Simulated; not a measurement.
# U2P2, r2SCAN: a self-consistent calculation at fixed positions

Program: an electronic-structure code (development build), plane waves with its own PAW datasets. The cell is a known structure type with other elements put in, at an estimated volume. It was generated, and needn't be a real material.

## Input

Lengths are in Å, energies in eV and positions fractional. Keys for the starting density, mixing and convergence are left out.

```yaml
crystal:
  lattice:
    - [5.90371807, 2.95185903, 2.95185903]
    - [2.95185903, 5.90371807, 2.95185903]
    - [2.95185903, 2.95185903, 5.90371807]
  atoms:
    - { symbol: U, position: [0.0, 0.0, 0.0], spin: 3.0 }
    - { symbol: U, position: [0.5, 0.5, 0.5], spin: 3.0 }
    - { symbol: P, position: [0.25, 0.25, 0.25] }
    - { symbol: P, position: [0.75, 0.75, 0.75] }
kpoints:
  mp_grid: { grid: [5, 5, 5], shift: [0.0, 0.0, 0.0] }
magnetization:
  spin_polarized: true
scf:
  occupations: { method: fermi_dirac, width: 0.0554 }
hamiltonian:
  pseudopotentials: { kind: paw }
  xc: r2scan
basis:
  ecutwfc: 500
```

## Result

- Free energy: -29721.6203 eV per cell, -7430.4051 eV per atom (its zero depends on the PAW datasets)
- Energy extrapolated to zero smearing: -29721.6108 eV per cell
- Valence electrons: 38
- k-points at the start of the run: 63 (the crystal's symmetry wasn't imposed)
- Spin: collinear
- Total spin moment of the cell: about 5.7 μB

Electrons near each atom are the smooth valence density's integral over a sphere (radii in Å: U 1.40, P 1.39). The spheres may overlap, only waves up to 11 Å⁻¹ are summed, and the values aren't ionic charges. The spin moments are the program's own, from other spheres that don't overlap.

| Atom | Electrons | Spin moment, μB |
|---|---|---|
| U 1 | 10.81 | 2.47 |
| U 2 | 10.81 | 2.47 |
| P 3 | 4.65 | -0.09 |
| P 4 | 4.65 | -0.09 |

Long-wave Fourier components of the smooth valence density, as the integral over the cell of the density times exp(-iG·r), in electrons:

| h k l | d, Å | Re | Im |
|---|---|---|---|
| 1 1 0 | 3.409 | 8.51 | 0.00 |
| 0 1 1 | 3.409 | 8.51 | 0.00 |
| 1 0 1 | 3.409 | 8.51 | 0.00 |
| 2 2 2 | 3.409 | 8.53 | 0.00 |
| 1 1 2 | 2.952 | 14.3 | 0.00 |
| 1 2 1 | 2.952 | 14.3 | 0.00 |
| 2 1 1 | 2.952 | 14.3 | 0.00 |
| 0 1 -1 | 2.087 | 5.69 | 0.00 |
| 1 0 -1 | 2.087 | 5.69 | 0.00 |
| 1 -1 0 | 2.087 | 5.69 | 0.00 |
| 2 3 3 | 2.087 | 5.70 | 0.00 |
| 3 2 3 | 2.087 | 5.70 | 0.00 |
| 3 3 2 | 2.087 | 5.70 | 0.00 |
| 0 0 2 | 1.780 | 2.79 | 0.00 |

This state isn't known to be the ground state. An open f shell has many self-consistent states, and a run often ends in a higher one.
